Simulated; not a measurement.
# Zr4Re8, PBE: a self-consistent calculation at fixed positions

Program: an electronic-structure code (development build), plane waves with its own PAW datasets. The cell matches entry 1539258 of the Crystallography Open Database, at 0.984 times its volume per atom.

## Input

Lengths are in Å, energies in eV and positions fractional. Keys for the starting density, mixing and convergence are left out.

```yaml
crystal:
  lattice:
    - [5.23302, 0.0, 0.0]
    - [-2.61651, 4.531929, 0.0]
    - [0.0, 0.0, 8.547299]
  atoms:
    - { symbol: Zr, position: [0.3333, 0.6667, 0.058] }
    - { symbol: Zr, position: [0.6666, 0.3333, 0.558] }
    - { symbol: Zr, position: [0.3333, 0.6667, 0.442] }
    - { symbol: Zr, position: [0.6667, 0.3334, 0.942] }
    - { symbol: Re, position: [0.833, 0.666, 0.25] }
    - { symbol: Re, position: [0.167, 0.833, 0.75] }
    - { symbol: Re, position: [0.334, 0.167, 0.25] }
    - { symbol: Re, position: [0.167, 0.334, 0.75] }
    - { symbol: Re, position: [0.833, 0.167, 0.25] }
    - { symbol: Re, position: [0.666, 0.833, 0.75] }
    - { symbol: Re, position: [0.0, 0.0, 0.0] }
    - { symbol: Re, position: [0.0, 0.0, 0.5] }
kpoints:
  mp_grid: { grid: [4, 4, 2], shift: [0.0, 0.0, 0.5] }
magnetization:
  spin_polarized: false
scf:
  occupations: { method: fermi_dirac, width: 0.0186 }
  lower_state_search: "off"
hamiltonian:
  pseudopotentials: { kind: paw }
  xc: pbe
basis:
  ecutwfc: 420
```

## Result

- Free energy: -103683.8751 eV per cell, -8640.3229 eV per atom (its zero depends on the PAW datasets)
- Energy extrapolated to zero smearing: -103683.8704 eV per cell
- Valence electrons: 168
- k-points at the start of the run: 10
- Spin: not polarised

Electrons near each atom are the smooth valence density's integral over a sphere (radii in Å: Zr 1.40, Re 1.40). The spheres may overlap, only waves up to 11 Å⁻¹ are summed, and the values aren't ionic charges.

| Atom | Electrons |
|---|---|
| Zr 1 | 10.09 |
| Zr 2 | 10.09 |
| Zr 3 | 10.09 |
| Zr 4 | 10.09 |
| Re 5 | 14.01 |
| Re 6 | 14.01 |
| Re 7 | 14.01 |
| Re 8 | 14.01 |
| Re 9 | 14.01 |
| Re 10 | 14.01 |
| Re 11 | 14.02 |
| Re 12 | 14.02 |

Long-wave Fourier components of the smooth valence density, as its integral over the cell times exp(-iG·r), in electrons:

| h k l | d, Å | Re | Im |
|---|---|---|---|
| 0 1 0 | 4.532 | 16.8 | 0.00 |
| 1 0 0 | 4.532 | 16.8 | 0.00 |
| 1 -1 0 | 4.532 | 16.8 | -0.01 |
| 0 0 2 | 4.274 | -19.5 | 0.00 |
| 0 1 1 | 4.004 | -8.69 | 0.00 |
| 0 1 -1 | 4.004 | 8.68 | 0.00 |
| 1 0 1 | 4.004 | 8.69 | 0.00 |
| 1 0 -1 | 4.004 | -8.68 | 0.00 |
| 1 -1 1 | 4.004 | -8.69 | 0.00 |
| 1 -1 -1 | 4.004 | 8.69 | 0.00 |
| 0 1 2 | 3.109 | -0.46 | 0.00 |
| 0 1 -2 | 3.109 | -0.45 | 0.00 |
| 1 0 2 | 3.109 | -0.46 | 0.00 |
| 1 0 -2 | 3.109 | -0.45 | 0.00 |

This state isn't known to be the ground state.
